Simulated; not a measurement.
# Co4Ga4Gd4, a composed functional: a self-consistent calculation at fixed positions

Program: an electronic-structure code (development build), plane waves with its own PAW datasets. The cell is a known structure type with other elements put in, then strained and with its atoms displaced. It was generated, and needn't be a real material.

## Input

Lengths are in Å, energies in eV and positions fractional. Keys for the starting density, mixing and convergence are left out.

```yaml
crystal:
  lattice:
    - [6.712988, -0.140471, -0.07726]
    - [-0.087631, 4.360832, -0.024347]
    - [-0.077338, -0.039068, 7.021042]
  atoms:
    - { symbol: Co, position: [0.801115, 0.235948, 0.607886] }
    - { symbol: Co, position: [0.701985, 0.779674, 0.108178] }
    - { symbol: Co, position: [0.292187, 0.252596, 0.902861] }
    - { symbol: Co, position: [0.207327, 0.747845, 0.400154] }
    - { symbol: Ga, position: [0.163295, 0.272644, 0.576816] }
    - { symbol: Ga, position: [0.32681, 0.750569, 0.097287] }
    - { symbol: Ga, position: [0.67073, 0.269279, 0.9322] }
    - { symbol: Ga, position: [0.84759, 0.767669, 0.415418] }
    - { symbol: Gd, position: [0.015597, 0.248943, 0.180325] }
    - { symbol: Gd, position: [0.477433, 0.767395, 0.680845] }
    - { symbol: Gd, position: [0.51072, 0.25983, 0.318241] }
    - { symbol: Gd, position: [0.991254, 0.754093, 0.831624] }
kpoints:
  mp_grid: { grid: [3, 4, 3], shift: [0.0, 0.0, 0.0] }
magnetization:
  spin_polarized: false
scf:
  occupations: { method: fermi_dirac }
  lower_state_search: "off"
hamiltonian:
  pseudopotentials: { kind: paw }
  xc: { exchange: { rpbe: 0.65, rpw86: 0.35 }, correlation: pbe }
basis:
  ecutwfc: 420
```

## Result

- Free energy: -73165.4950 eV per cell, -6097.1246 eV per atom (its zero depends on the PAW datasets)
- Energy extrapolated to zero smearing: -73164.0068 eV per cell
- Valence electrons: 192
- k-points at the start of the run: 19
- Spin: not polarised

Electrons near each atom are the smooth valence density's integral over a sphere (radii in Å: Co 1.39, Ga 1.40, Gd 1.40). The spheres may overlap, only waves up to 11 Å⁻¹ are summed, and the values aren't ionic charges.

| Atom | Electrons |
|---|---|
| Co 1 | 16.75 |
| Co 2 | 16.82 |
| Co 3 | 16.77 |
| Co 4 | 16.91 |
| Ga 5 | 12.39 |
| Ga 6 | 12.42 |
| Ga 7 | 12.34 |
| Ga 8 | 12.33 |
| Gd 9 | 16.04 |
| Gd 10 | 16.01 |
| Gd 11 | 16.01 |
| Gd 12 | 16.01 |

Long-wave Fourier components of the smooth valence density, as its integral over the cell times exp(-iG·r), in electrons:

| h k l | d, Å | Re | Im |
|---|---|---|---|
| 0 0 1 | 7.019 | 1.18 | -3.30 |
| 1 0 0 | 6.707 | 2.26 | -2.80 |
| 1 0 -1 | 4.906 | -8.44 | 0.49 |
| 1 0 1 | 4.795 | -8.55 | 2.64 |
| 0 1 0 | 4.358 | 3.07 | -0.15 |
| 1 -1 0 | 3.725 | -1.85 | 5.10 |
| 0 1 -1 | 3.722 | -8.60 | -0.60 |
| 0 1 1 | 3.683 | 9.05 | -1.63 |
| 1 1 0 | 3.587 | 1.67 | 4.57 |
| 0 0 2 | 3.510 | 5.53 | -1.27 |
| 2 0 0 | 3.354 | -18.1 | 1.42 |
| 1 -1 -1 | 3.294 | 13.8 | -0.77 |
| 1 -1 1 | 3.287 | 13.7 | -4.82 |
| 1 1 -1 | 3.223 | -15.5 | -0.13 |

This state isn't known to be the ground state.
